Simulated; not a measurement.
# H4, a composed functional: a self-consistent calculation at fixed positions

Program: an electronic-structure code (development build), plane waves with its own PAW datasets. The cell is a known structure type with other elements put in, at an estimated volume, with no exact symmetry. It was generated, and needn't be a real material.

## Input

Lengths are in Å, energies in eV and positions fractional. Keys for the starting density, mixing and convergence are left out.

```yaml
crystal:
  lattice:
    - [1.05724708, 1.82853298, -0.00613895]
    - [-1.05234274, 1.82570201, -0.00625018]
    - [0.00035775, -0.02316386, 6.76195721]
  atoms:
    - { symbol: H, position: [0.029856, 0.016654, 0.003026] }
    - { symbol: H, position: [0.023358, 0.947973, 0.494313] }
    - { symbol: H, position: [0.336309, 0.33854, 0.753038] }
    - { symbol: H, position: [0.702201, 0.655253, 0.248103] }
kpoints:
  mp_grid: { grid: [10, 10, 3], shift: [0.0, 0.0, 0.0] }
magnetization:
  spin_polarized: false
scf:
  occupations: { method: fermi_dirac }
  lower_state_search: "off"
hamiltonian:
  pseudopotentials: { kind: paw }
  xc:
    exchange: { pbe: { weight: 1.0, kappa: 0.844, mu: 0.1794 } }
    correlation: lyp
basis:
  ecutwfc: 420
```

## Result

- Free energy: -55.7348 eV per cell, -13.9337 eV per atom (its zero depends on the PAW datasets)
- Energy extrapolated to zero smearing: -55.7205 eV per cell
- Valence electrons: 4
- k-points at the start of the run: 152
- Spin: not polarised

Electrons near each atom are the smooth valence density's integral over a sphere (radii in Å: H 0.66). The spheres may overlap, only waves up to 11 Å⁻¹ are summed, and the values aren't ionic charges.

| Atom | Electrons |
|---|---|
| H 1 | 0.42 |
| H 2 | 0.42 |
| H 3 | 0.42 |
| H 4 | 0.42 |

Long-wave Fourier components of the smooth valence density, as its integral over the cell times exp(-iG·r), in electrons:

| h k l | d, Å | Re | Im |
|---|---|---|---|
| 0 0 1 | 6.762 | 0.03 | -0.05 |
| 0 0 2 | 3.381 | 0.00 | 0.03 |
| 0 0 3 | 2.254 | -0.04 | -0.07 |
| 1 0 0 | 1.829 | 0.30 | -0.06 |
| 1 1 0 | 1.827 | 0.22 | 0.00 |
| 0 1 0 | 1.825 | 0.22 | 0.06 |
| 1 0 -1 | 1.767 | -0.43 | 0.05 |
| 1 1 -1 | 1.767 | 0.39 | -0.14 |
| 1 0 1 | 1.764 | 0.42 | -0.08 |
| 0 1 -1 | 1.763 | -0.39 | -0.10 |
| 1 1 1 | 1.761 | -0.40 | -0.08 |
| 0 1 1 | 1.760 | 0.40 | -0.11 |
| 0 0 4 | 1.690 | 0.84 | 0.01 |
| 1 1 -2 | 1.612 | 0.59 | -0.05 |

This state isn't known to be the ground state.
